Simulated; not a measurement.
# Ru2Bi4, PBE with spin-orbit coupling: a self-consistent calculation at fixed positions

Program: an electronic-structure code (development build), plane waves with its own PAW datasets. The cell is a known structure type with other elements put in, then strained and with its atoms displaced. It was generated, and needn't be a real material.

## Input

Lengths are in Å, energies in eV and positions fractional. Keys for the starting density, mixing and convergence are left out.

```yaml
crystal:
  lattice:
    - [-3.226723, 3.275541, 2.762114]
    - [3.252664, -3.252424, 2.765416]
    - [3.203901, 3.229602, -2.73509]
  atoms:
    - { symbol: Ru, position: [0.246617, 0.276984, 0.001023], spin: 2, spin_axis: [0.60359, 0.60843, -0.51527] }
    - { symbol: Ru, position: [0.755849, 0.836094, 0.976914], spin: 2, spin_axis: [0.60359, 0.60843, -0.51527] }
    - { symbol: Bi, position: [0.630901, 0.154595, 0.801591] }
    - { symbol: Bi, position: [0.131256, 0.305483, 0.455492] }
    - { symbol: Bi, position: [0.256955, 0.726838, 0.128519] }
    - { symbol: Bi, position: [0.820687, 0.646656, 0.469605] }
kpoints:
  mp_grid: { grid: [4, 4, 4], shift: [0.5, 0.5, 0.0] }
magnetization:
  noncollinear: true
  spin_orbit: true
scf:
  occupations: { method: methfessel_paxton, width: 0.0948 }
hamiltonian:
  pseudopotentials: { kind: paw_fr }
  xc: pbe
basis:
  ecutwfc: 420
```

## Result

- Free energy: -61507.8061 eV per cell, -10251.3010 eV per atom (its zero depends on the PAW datasets)
- Energy extrapolated to zero smearing: -61507.8060 eV per cell
- Valence electrons: 92
- k-points at the start of the run: 64
- Spin: spinor wavefunctions, with every site's spin moment under 0.01 μB

Electrons near each atom are the smooth valence density's integral over a sphere (radii in Å: Ru 1.40, Bi 1.40). The spheres may overlap, only waves up to 11 Å⁻¹ are summed, and the values aren't ionic charges.

| Atom | Electrons |
|---|---|
| Ru 1 | 15.74 |
| Ru 2 | 15.63 |
| Bi 3 | 13.21 |
| Bi 4 | 13.23 |
| Bi 5 | 13.31 |
| Bi 6 | 13.08 |

Long-wave Fourier components of the smooth valence density, as its integral over the cell times exp(-iG·r), in electrons:

| h k l | d, Å | Re | Im |
|---|---|---|---|
| 1 -1 0 | 4.599 | 12.1 | 9.11 |
| 0 0 1 | 4.566 | 15.1 | -0.91 |
| 1 0 0 | 4.229 | 4.74 | -1.03 |
| 0 1 0 | 4.218 | -1.26 | -1.38 |
| 0 1 -1 | 4.195 | 1.75 | -5.83 |
| 1 0 -1 | 4.179 | 3.89 | 2.36 |
| 1 -1 1 | 3.252 | 5.42 | 5.35 |
| 1 -1 -1 | 3.228 | 0.84 | 10.4 |
| 1 1 -1 | 2.764 | 10.3 | 14.6 |
| 2 -1 0 | 2.580 | 17.7 | 3.57 |
| 1 0 1 | 2.578 | -19.1 | -10.1 |
| 1 -2 1 | 2.574 | 28.6 | 4.09 |
| 1 -2 0 | 2.573 | -9.50 | 5.86 |
| 0 1 1 | 2.569 | 17.4 | 8.53 |

This state isn't known to be the ground state.
